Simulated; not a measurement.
# Sr2Cu3S2O2, a composed functional: a self-consistent calculation at fixed positions

Program: an electronic-structure code (development build), plane waves with its own PAW datasets. The cell is strained, with displaced atoms. It was generated, and needn't be a real material.

## Input

Lengths are in Å, energies in eV and positions fractional. Keys for the starting density, mixing and convergence are left out.

```yaml
crystal:
  lattice:
    - [-0.015084, 3.856532, 0.000422]
    - [3.886319, -0.015084, 0.013857]
    - [1.903419, 1.919742, -8.975506]
  atoms:
    - { symbol: Sr, position: [0.589934, 0.595799, 0.808239] }
    - { symbol: Sr, position: [0.42486, 0.402429, 0.185916] }
    - { symbol: Cu, position: [0.98775, 0.996003, 0.002571] }
    - { symbol: S, position: [0.187871, 0.167718, 0.656474] }
    - { symbol: S, position: [0.843631, 0.824868, 0.34469] }
    - { symbol: Cu, position: [0.246996, 0.755938, 0.496732] }
    - { symbol: Cu, position: [0.737153, 0.263955, 0.506391] }
    - { symbol: O, position: [0.998295, 0.470157, 0.004532] }
    - { symbol: O, position: [0.487496, 0.965715, 0.004041] }
kpoints:
  mp_grid: { grid: [3, 3, 1], shift: [0, 0, 0] }
magnetization:
  spin_polarized: false
scf:
  occupations: { method: fermi_dirac }
hamiltonian:
  pseudopotentials: { kind: paw }
  xc:
    exchange: pbe
    correlation: pbe
    exx: { coeff: 0.175, omega: 0.218 }
basis:
  ecutwfc: 420
```

## Result

The hybrid ran on the mesh above. Its free energy and density were then corrected to a 5×5×2 mesh, by adding the change that a PBE run showed between the two meshes.

- Free energy: -29911.8417 eV per cell, -3323.5380 eV per atom (its zero depends on the PAW datasets)
- Valence electrons: 101
- k-points at the start of the run: 5
- Spin: not polarised

Electrons near each atom are the smooth valence density's integral over a sphere (radii in Å: Sr 1.40, Cu 1.40, S 1.32, O 0.95). The spheres may overlap, only waves up to 11 Å⁻¹ are summed, and the values aren't ionic charges.

| Atom | Electrons |
|---|---|
| Sr 1 | 8.07 |
| Sr 2 | 8.10 |
| Cu 3 | 19.27 |
| S 4 | 5.52 |
| S 5 | 5.50 |
| Cu 6 | 18.74 |
| Cu 7 | 18.76 |
| O 8 | 5.71 |
| O 9 | 5.71 |

Long-wave Fourier components of the smooth valence density, as its integral over the cell times exp(-iG·r), in electrons:

| h k l | d, Å | Re | Im |
|---|---|---|---|
| 0 0 1 | 8.982 | -6.06 | -0.12 |
| 0 0 2 | 4.491 | 47.8 | -2.11 |
| 0 1 0 | 3.804 | 8.74 | 0.61 |
| 0 1 1 | 3.793 | 11.1 | 0.00 |
| 1 0 0 | 3.771 | 7.95 | 0.94 |
| 1 0 1 | 3.770 | 9.95 | 0.51 |
| 0 1 -1 | 3.271 | 11.0 | 0.53 |
| 0 1 2 | 3.249 | 8.30 | 0.28 |
| 1 0 -1 | 3.243 | 12.1 | 1.67 |
| 1 0 2 | 3.242 | 12.7 | 0.98 |
| 0 0 3 | 2.994 | -8.83 | -1.09 |
| 1 -1 0 | 2.748 | -9.62 | -2.08 |
| 1 1 1 | 2.727 | -9.77 | -0.58 |
| 0 1 -2 | 2.648 | 24.9 | 0.66 |

This state isn't known to be the ground state.
